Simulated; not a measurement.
# Co2SmAs2, PBE: a self-consistent calculation at fixed positions

Program: an electronic-structure code (development build), plane waves with its own PAW datasets. The cell is a known structure type with other elements put in, at an estimated volume. It was generated, and needn't be a real material.

## Input

Lengths are in Å, energies in eV and positions fractional. Keys for the starting density, mixing and convergence are left out.

```yaml
crystal:
  lattice:
    - [0.0, 4.06002876, 0.0]
    - [4.06002876, 0.0, 0.0]
    - [2.03001438, 2.03001438, -5.4866791]
  atoms:
    - { symbol: Co, position: [0.75, 0.25, 0.5] }
    - { symbol: Co, position: [0.25, 0.75, 0.5] }
    - { symbol: Sm, position: [0.0, 0.0, 0.0] }
    - { symbol: As, position: [0.375, 0.375, 0.25] }
    - { symbol: As, position: [0.625, 0.625, 0.75] }
kpoints:
  mp_grid: { grid: [5, 5, 4], shift: [0.0, 0.0, 0.5] }
magnetization:
  spin_polarized: true
scf:
  occupations: { method: fermi_dirac }
hamiltonian:
  pseudopotentials: { kind: paw }
  xc: pbe
basis:
  ecutwfc: 420
```

## Result

- Free energy: -28212.2131 eV per cell, -5642.4426 eV per atom (its zero depends on the PAW datasets)
- Energy extrapolated to zero smearing: -28212.0329 eV per cell
- Valence electrons: 80
- k-points at the start of the run: 30
- Spin: collinear
- Total spin moment of the cell: about 7.3 μB

Electrons near each atom are the smooth valence density's integral over a sphere (radii in Å: Co 1.39, Sm 1.40, As 1.40). The spheres may overlap, only waves up to 11 Å⁻¹ are summed, and the values aren't ionic charges. The spin moments are the program's own, from other spheres that don't overlap.

| Atom | Electrons | Spin moment, μB |
|---|---|---|
| Co 1 | 16.60 | 0.78 |
| Co 2 | 16.60 | 0.78 |
| Sm 3 | 13.71 | 5.62 |
| As 4 | 14.23 | -0.01 |
| As 5 | 14.23 | -0.01 |

Long-wave Fourier components of the smooth valence density, as its integral over the cell times exp(-iG·r), in electrons:

| h k l | d, Å | Re | Im |
|---|---|---|---|
| 0 0 1 | 5.487 | -18.0 | 0.00 |
| 0 1 0 | 3.808 | -5.62 | 0.00 |
| 0 1 1 | 3.808 | -5.62 | 0.00 |
| 1 0 0 | 3.808 | -5.62 | 0.00 |
| 1 0 1 | 3.808 | -5.62 | 0.00 |
| 1 1 1 | 2.871 | 3.18 | 0.00 |
| 1 -1 0 | 2.871 | 3.18 | 0.00 |
| 0 0 2 | 2.743 | 13.0 | 0.00 |
| 0 1 2 | 2.718 | 21.1 | 0.00 |
| 0 1 -1 | 2.718 | 21.1 | 0.00 |
| 1 0 2 | 2.718 | 21.1 | 0.00 |
| 1 0 -1 | 2.718 | 21.1 | 0.00 |
| 1 1 0 | 2.544 | 30.2 | 0.00 |
| 1 1 2 | 2.544 | 30.2 | 0.00 |

This state isn't known to be the ground state. An open f shell has many self-consistent states, and a run often ends in a higher one.
